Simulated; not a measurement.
# HoRh3B2, PBE: a self-consistent calculation at fixed positions

Program: an electronic-structure code (development build), plane waves with its own PAW datasets. The cell is a known structure type with other elements put in, at an estimated volume. It was generated, and needn't be a real material.

## Input

Lengths are in Å, energies in eV and positions fractional. Keys for the starting density, mixing and convergence are left out.

```yaml
crystal:
  lattice:
    - [2.660706, 4.608477, 0.0]
    - [-2.660706, 4.608477, 0.0]
    - [0.0, 0.0, 3.025261]
  atoms:
    - { symbol: Ho, position: [0.0, 0.0, 0.0] }
    - { symbol: Rh, position: [0.5, 0.5, 0.5] }
    - { symbol: Rh, position: [0.5, 0.0, 0.5] }
    - { symbol: Rh, position: [0.0, 0.5, 0.5] }
    - { symbol: B, position: [0.33333, 0.33334, 0.0] }
    - { symbol: B, position: [0.66667, 0.66666, 0.0] }
kpoints:
  mp_grid: { grid: [4, 4, 6], shift: [0.0, 0.0, 0.0] }
magnetization:
  spin_polarized: false
scf:
  occupations: { method: fermi_dirac }
  lower_state_search: "off"
hamiltonian:
  pseudopotentials: { kind: paw }
  xc: pbe
basis:
  ecutwfc: 420
```

## Result

- Free energy: -30841.2192 eV per cell, -5140.2032 eV per atom (its zero depends on the PAW datasets)
- Energy extrapolated to zero smearing: -30840.8537 eV per cell
- Valence electrons: 78
- k-points at the start of the run: 16
- Spin: not polarised

Electrons near each atom are the smooth valence density's integral over a sphere (radii in Å: Ho 1.40, Rh 1.40, B 1.15). The spheres may overlap, only waves up to 11 Å⁻¹ are summed, and the values aren't ionic charges.

| Atom | Electrons |
|---|---|
| Ho 1 | 19.10 |
| Rh 2 | 16.82 |
| Rh 3 | 16.82 |
| Rh 4 | 16.82 |
| B 5 | 3.20 |
| B 6 | 3.20 |

Long-wave Fourier components of the smooth valence density, as its integral over the cell times exp(-iG·r), in electrons:

| h k l | d, Å | Re | Im |
|---|---|---|---|
| 1 1 0 | 4.609 | 1.04 | 0.00 |
| 0 1 0 | 4.609 | 1.04 | 0.00 |
| 1 0 0 | 4.609 | 1.04 | 0.00 |
| 0 0 1 | 3.025 | -15.9 | 0.00 |
| 1 2 0 | 2.661 | 4.87 | 0.00 |
| 2 1 0 | 2.661 | 4.87 | 0.00 |
| 1 -1 0 | 2.661 | 4.87 | 0.00 |
| 0 1 1 | 2.529 | 20.0 | 0.00 |
| 0 1 -1 | 2.529 | 20.0 | 0.00 |
| 1 0 1 | 2.529 | 20.0 | 0.00 |
| 1 0 -1 | 2.529 | 20.0 | 0.00 |
| 1 1 1 | 2.529 | 20.0 | 0.00 |
| 1 1 -1 | 2.529 | 20.0 | 0.00 |
| 2 2 0 | 2.304 | 34.4 | 0.00 |

This state isn't known to be the ground state.
